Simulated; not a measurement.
# PtIn2, BLYP: a self-consistent calculation at fixed positions

Program: an electronic-structure code (development build), plane waves with its own PAW datasets. The cell matches entry 9009697 of the Crystallography Open Database, at 0.985 times its volume per atom.

## Input

Lengths are in Å, energies in eV and positions fractional. Keys for the starting density, mixing and convergence are left out.

```yaml
crystal:
  lattice:
    - [0.0, 3.16561919, 3.16561919]
    - [3.16561919, 0.0, 3.16561919]
    - [3.16561919, 3.16561919, 0.0]
  atoms:
    - { symbol: Pt, position: [0.0, 0.0, 0.0] }
    - { symbol: In, position: [0.25, 0.25, 0.25] }
    - { symbol: In, position: [0.75, 0.75, 0.75] }
kpoints:
  mp_grid: { grid: [5, 5, 5], shift: [0.0, 0.0, 0.0] }
magnetization:
  spin_polarized: false
scf:
  occupations: { method: fermi_dirac }
  lower_state_search: "off"
hamiltonian:
  pseudopotentials: { kind: paw }
  xc: blyp
basis:
  ecutwfc: 420
```

## Result

- Free energy: -23777.8507 eV per cell, -7925.9502 eV per atom (its zero depends on the PAW datasets)
- Energy extrapolated to zero smearing: -23777.8290 eV per cell
- Valence electrons: 44
- k-points at the start of the run: 10
- Spin: not polarised

Electrons near each atom are the smooth valence density's integral over a sphere (radii in Å: Pt 1.40, In 1.40). The spheres may overlap, only waves up to 11 Å⁻¹ are summed, and the values aren't ionic charges.

| Atom | Electrons |
|---|---|
| Pt 1 | 17.20 |
| In 2 | 11.61 |
| In 3 | 11.61 |

Long-wave Fourier components of the smooth valence density, as its integral over the cell times exp(-iG·r), in electrons:

| h k l | d, Å | Re | Im |
|---|---|---|---|
| 1 1 1 | 3.655 | 12.8 | 0.00 |
| 0 0 1 | 3.655 | 12.8 | 0.00 |
| 0 1 0 | 3.655 | 12.8 | 0.00 |
| 1 0 0 | 3.655 | 12.8 | 0.00 |
| 0 1 1 | 3.166 | -4.37 | 0.00 |
| 1 0 1 | 3.166 | -4.37 | 0.00 |
| 1 1 0 | 3.166 | -4.37 | 0.00 |
| 0 1 -1 | 2.238 | 18.7 | 0.00 |
| 1 0 -1 | 2.238 | 18.7 | 0.00 |
| 1 1 2 | 2.238 | 18.7 | 0.00 |
| 1 2 1 | 2.238 | 18.7 | 0.00 |
| 1 -1 0 | 2.238 | 18.7 | 0.00 |
| 2 1 1 | 2.238 | 18.7 | 0.00 |
| 0 1 2 | 1.909 | 5.79 | 0.00 |

This state isn't known to be the ground state.
